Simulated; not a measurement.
# RuLuSr2O6, PBE: a self-consistent calculation at fixed positions

Program: an electronic-structure code (development build), plane waves with its own PAW datasets. The cell is a known structure type with other elements put in, at an estimated volume. It was generated, and needn't be a real material.

## Input

Lengths are in Å, energies in eV and positions fractional. Keys for the starting density, mixing and convergence are left out.

```yaml
crystal:
  lattice:
    - [0.0, 4.19010852, 4.19010852]
    - [4.19010852, 0.0, 4.19010852]
    - [4.19010852, 4.19010852, 0.0]
  atoms:
    - { symbol: Ru, position: [0.0, 0.0, 0.0], spin: 3.0 }
    - { symbol: Lu, position: [0.5, 0.5, 0.5] }
    - { symbol: Sr, position: [0.25, 0.25, 0.25] }
    - { symbol: Sr, position: [0.75, 0.75, 0.75] }
    - { symbol: O, position: [0.762523034, 0.237476966, 0.237476966] }
    - { symbol: O, position: [0.237476966, 0.762523034, 0.762523034] }
    - { symbol: O, position: [0.237476966, 0.762523034, 0.237476966] }
    - { symbol: O, position: [0.762523034, 0.237476966, 0.762523034] }
    - { symbol: O, position: [0.237476966, 0.237476966, 0.762523034] }
    - { symbol: O, position: [0.762523034, 0.762523034, 0.237476966] }
kpoints:
  mp_grid: { grid: [4, 4, 4], shift: [0.0, 0.0, 0.0] }
magnetization:
  spin_polarized: true
scf:
  occupations: { method: fermi_dirac, width: 0.0293 }
hamiltonian:
  pseudopotentials: { kind: paw }
  xc: pbe
basis:
  ecutwfc: 420
```

## Result

- Free energy: -31113.2816 eV per cell, -3111.3282 eV per atom (its zero depends on the PAW datasets)
- Energy extrapolated to zero smearing: -31113.2809 eV per cell
- Valence electrons: 97
- k-points at the start of the run: 8
- Spin: collinear
- Total spin moment of the cell: about 3.0 μB

Electrons near each atom are the smooth valence density's integral over a sphere (radii in Å: Ru 1.40, Lu 1.40, Sr 1.40, O 0.95). The spheres may overlap, only waves up to 11 Å⁻¹ are summed, and the values aren't ionic charges. The spin moments are the program's own, from other spheres that don't overlap.

| Atom | Electrons | Spin moment, μB |
|---|---|---|
| Ru 1 | 15.57 | 1.54 |
| Lu 2 | 23.21 | 0.01 |
| Sr 3 | 7.93 | 0.01 |
| Sr 4 | 7.93 | 0.01 |
| O 5 | 5.66 | 0.12 |
| O 6 | 5.66 | 0.12 |
| O 7 | 5.66 | 0.12 |
| O 8 | 5.66 | 0.12 |
| O 9 | 5.66 | 0.12 |
| O 10 | 5.66 | 0.12 |

Long-wave Fourier components of the smooth valence density, as the integral over the cell of the density times exp(-iG·r), in electrons:

| h k l | d, Å | Re | Im |
|---|---|---|---|
| 0 0 1 | 4.838 | -5.82 | 0.00 |
| 0 1 0 | 4.838 | -5.82 | 0.00 |
| 1 0 0 | 4.838 | -5.82 | 0.00 |
| 1 1 1 | 4.838 | -5.82 | 0.00 |
| 0 1 1 | 4.190 | 29.9 | 0.00 |
| 1 0 1 | 4.190 | 29.9 | 0.00 |
| 1 1 0 | 4.190 | 29.9 | 0.00 |
| 0 1 -1 | 2.963 | 26.7 | 0.00 |
| 1 0 -1 | 2.963 | 26.7 | 0.00 |
| 1 1 2 | 2.963 | 26.7 | 0.00 |
| 1 -1 0 | 2.963 | 26.7 | 0.00 |
| 1 2 1 | 2.963 | 26.7 | 0.00 |
| 2 1 1 | 2.963 | 26.7 | 0.00 |
| 0 1 2 | 2.527 | -8.13 | 0.00 |

This state isn't known to be the ground state.
